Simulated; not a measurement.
# F6PdCs2, a composed functional: a self-consistent calculation at fixed positions

Program: an electronic-structure code (development build), plane waves with its own PAW datasets. The cell matches entry 1541580 of the Crystallography Open Database, at 0.995 times its volume per atom.

## Input

Lengths are in Å, energies in eV and positions fractional. Keys for the starting density, mixing and convergence are left out.

```yaml
crystal:
  lattice:
    - [0.0, 4.491759, 4.491759]
    - [4.491759, 0.0, 4.491759]
    - [4.491759, 4.491759, 0.0]
  atoms:
    - { symbol: F, position: [0.79, 0.21, 0.21] }
    - { symbol: F, position: [0.21, 0.79, 0.21] }
    - { symbol: F, position: [0.21, 0.79, 0.79] }
    - { symbol: F, position: [0.79, 0.21, 0.79] }
    - { symbol: F, position: [0.21, 0.21, 0.79] }
    - { symbol: F, position: [0.79, 0.79, 0.21] }
    - { symbol: Pd, position: [0.0, 0.0, 0.0] }
    - { symbol: Cs, position: [0.25, 0.25, 0.25] }
    - { symbol: Cs, position: [0.75, 0.75, 0.75] }
kpoints:
  mp_grid: { grid: [2, 2, 2], shift: [0, 0, 0] }
magnetization:
  spin_polarized: false
scf:
  occupations: { method: fermi_dirac, width: 0.0358 }
hamiltonian:
  pseudopotentials: { kind: paw }
  xc: { exchange: pbesol, correlation: pbesol, exx: { coeff: 0.289 } }
basis:
  ecutwfc: 420
```

## Result

The hybrid ran on the mesh above. Its free energy and density were then corrected to a 4×4×4 mesh, by adding the change that a PBEsol run showed between the two meshes.

- Free energy: -22987.2747 eV per cell, -2554.1416 eV per atom (its zero depends on the PAW datasets)
- Valence electrons: 78
- k-points at the start of the run: 3
- Spin: not polarised

Electrons near each atom are the smooth valence density's integral over a sphere (radii in Å: F 0.96, Pd 1.40, Cs 1.40). The spheres may overlap, only waves up to 11 Å⁻¹ are summed, and the values aren't ionic charges.

| Atom | Electrons |
|---|---|
| F 1 | 6.74 |
| F 2 | 6.74 |
| F 3 | 6.74 |
| F 4 | 6.74 |
| F 5 | 6.74 |
| F 6 | 6.74 |
| Pd 7 | 18.43 |
| Cs 8 | 6.69 |
| Cs 9 | 6.69 |

Long-wave Fourier components of the smooth valence density, as its integral over the cell times exp(-iG·r), in electrons:

| h k l | d, Å | Re | Im |
|---|---|---|---|
| 0 0 1 | 5.187 | 24.7 | 0.00 |
| 0 1 0 | 5.187 | 24.7 | 0.00 |
| 1 0 0 | 5.187 | 24.7 | 0.00 |
| 1 1 1 | 5.187 | 24.7 | 0.00 |
| 0 1 1 | 4.492 | 17.9 | 0.00 |
| 1 0 1 | 4.492 | 17.9 | 0.00 |
| 1 1 0 | 4.492 | 17.9 | 0.00 |
| 0 1 -1 | 3.176 | 9.91 | 0.00 |
| 1 0 -1 | 3.176 | 9.91 | 0.00 |
| 1 1 2 | 3.176 | 9.91 | 0.00 |
| 1 -1 0 | 3.176 | 9.91 | 0.00 |
| 1 2 1 | 3.176 | 9.91 | 0.00 |
| 2 1 1 | 3.176 | 9.91 | 0.00 |
| 0 1 2 | 2.709 | 8.40 | 0.00 |

This state isn't known to be the ground state.
